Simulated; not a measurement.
# W2BiCuO8, PBE: a self-consistent calculation at fixed positions

Program: an electronic-structure code (development build), plane waves with its own PAW datasets. The cell is disordered. It was generated, and needn't be a real material.

## Input

Lengths are in Å, energies in eV and positions fractional. Keys for the starting density, mixing and convergence are left out.

```yaml
crystal:
  lattice:
    - [5.01261, 0.600631, -0.477694]
    - [-0.015076, 7.094509, -1.041671]
    - [0.455968, -0.513937, 4.769598]
  atoms:
    - { symbol: W, position: [0.462982, 0.918645, 0.177265] }
    - { symbol: W, position: [0.381369, 0.600162, 0.588135] }
    - { symbol: Bi, position: [0.987195, 0.34838, 0.201959] }
    - { symbol: Cu, position: [0.106243, 0.014359, 0.706079] }
    - { symbol: O, position: [0.197926, 0.616691, 0.092018] }
    - { symbol: O, position: [0.561841, 0.486361, 0.029433] }
    - { symbol: O, position: [0.337845, 0.304688, 0.826687] }
    - { symbol: O, position: [0.93427, 0.017878, 0.247242] }
    - { symbol: O, position: [0.748326, 0.325603, 0.63605] }
    - { symbol: O, position: [0.48026, 0.279771, 0.20688] }
    - { symbol: O, position: [0.646275, 0.891857, 0.66891] }
    - { symbol: O, position: [0.670555, 0.155015, 0.861524] }
kpoints:
  mp_grid: { grid: [4, 3, 4], shift: [0.5, 0.5, 0.5] }
magnetization:
  spin_polarized: false
scf:
  occupations: { method: fermi_dirac }
  lower_state_search: "off"
hamiltonian:
  pseudopotentials: { kind: paw }
  xc: pbe
basis:
  ecutwfc: 420
```

## Result

- Free energy: -44297.8544 eV per cell, -3691.4879 eV per atom (its zero depends on the PAW datasets)
- Energy extrapolated to zero smearing: -44297.6478 eV per cell
- Valence electrons: 110
- k-points at the start of the run: 24
- Spin: not polarised

Electrons near each atom are the smooth valence density's integral over a sphere (radii in Å: W 1.40, Bi 1.40, Cu 1.40, O 0.95). The spheres may overlap, only waves up to 11 Å⁻¹ are summed, and the values aren't ionic charges.

| Atom | Electrons |
|---|---|
| W 1 | 11.57 |
| W 2 | 11.67 |
| Bi 3 | 12.57 |
| Cu 4 | 18.06 |
| O 5 | 5.38 |
| O 6 | 5.36 |
| O 7 | 5.35 |
| O 8 | 5.38 |
| O 9 | 5.34 |
| O 10 | 5.41 |
| O 11 | 5.33 |
| O 12 | 5.31 |

Long-wave Fourier components of the smooth valence density, as the integral over the cell of the density times exp(-iG·r), in electrons:

| h k l | d, Å | Re | Im |
|---|---|---|---|
| 0 1 0 | 6.885 | 8.94 | -13.4 |
| 1 0 0 | 5.028 | -5.56 | -11.1 |
| 0 0 1 | 4.665 | 5.27 | 4.88 |
| 0 1 -1 | 4.408 | -2.41 | -18.2 |
| 1 1 0 | 4.337 | 20.0 | -8.52 |
| 1 -1 0 | 3.830 | 1.81 | 9.96 |
| 0 1 1 | 3.479 | -4.49 | 4.50 |
| 1 0 1 | 3.456 | -0.27 | 1.13 |
| 0 2 0 | 3.442 | 17.1 | 8.73 |
| 1 1 -1 | 3.424 | -8.17 | -10.1 |
| 1 0 -1 | 3.385 | -8.08 | -0.45 |
| 1 -1 1 | 3.215 | 2.25 | 14.7 |
| 0 2 -1 | 3.175 | -14.5 | -3.88 |
| 1 2 0 | 3.030 | -0.65 | -10.6 |

This state isn't known to be the ground state.
